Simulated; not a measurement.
# Re2, a composed functional: a self-consistent calculation at fixed positions

Program: an electronic-structure code (development build), plane waves with its own PAW datasets. The cell matches entry 9008512 of the Crystallography Open Database, at 0.991 times its volume per atom.

## Input

Lengths are in Å, energies in eV and positions fractional. Keys for the starting density, mixing and convergence are left out.

```yaml
crystal:
  lattice:
    - [2.75277508, 0.0, 0.0]
    - [-1.37638754, 2.38397023, 0.0]
    - [0.0, 0.0, 4.44524119]
  atoms:
    - { symbol: Re, position: [0.33333, 0.66667, 0.25] }
    - { symbol: Re, position: [0.66666, 0.33333, 0.75] }
kpoints:
  mp_grid: { grid: [7, 7, 4], shift: [0.0, 0.0, 0.5] }
magnetization:
  spin_polarized: false
scf:
  occupations: { method: fermi_dirac }
  lower_state_search: "off"
hamiltonian:
  pseudopotentials: { kind: paw }
  xc: { exchange: { rpbe: 0.36, pbe: 0.64 }, correlation: lda }
basis:
  ecutwfc: 420
```

## Result

- Free energy: -21919.2665 eV per cell, -10959.6332 eV per atom (its zero depends on the PAW datasets)
- Energy extrapolated to zero smearing: -21919.2431 eV per cell
- Valence electrons: 30
- k-points at the start of the run: 16
- Spin: not polarised

Electrons near each atom are the smooth valence density's integral over a sphere (radii in Å: Re 1.40). The spheres may overlap, only waves up to 11 Å⁻¹ are summed, and the values aren't ionic charges.

| Atom | Electrons |
|---|---|
| Re 1 | 14.03 |
| Re 2 | 14.03 |

Long-wave Fourier components of the smooth valence density, as its integral over the cell times exp(-iG·r), in electrons:

| h k l | d, Å | Re | Im |
|---|---|---|---|
| 0 1 0 | 2.384 | -6.13 | 0.00 |
| 1 0 0 | 2.384 | -6.13 | 0.00 |
| 1 -1 0 | 2.384 | -6.13 | 0.00 |
| 0 0 2 | 2.223 | -11.0 | 0.00 |
| 0 1 1 | 2.101 | 8.60 | 0.00 |
| 0 1 -1 | 2.101 | -8.60 | 0.00 |
| 1 0 1 | 2.101 | -8.60 | 0.00 |
| 1 0 -1 | 2.101 | 8.60 | 0.00 |
| 1 -1 1 | 2.101 | 8.60 | 0.00 |
| 1 -1 -1 | 2.101 | -8.60 | 0.00 |
| 0 1 2 | 1.626 | 2.84 | 0.00 |
| 0 1 -2 | 1.626 | 2.84 | 0.00 |
| 1 0 2 | 1.626 | 2.84 | 0.00 |
| 1 0 -2 | 1.626 | 2.84 | 0.00 |

This state isn't known to be the ground state.
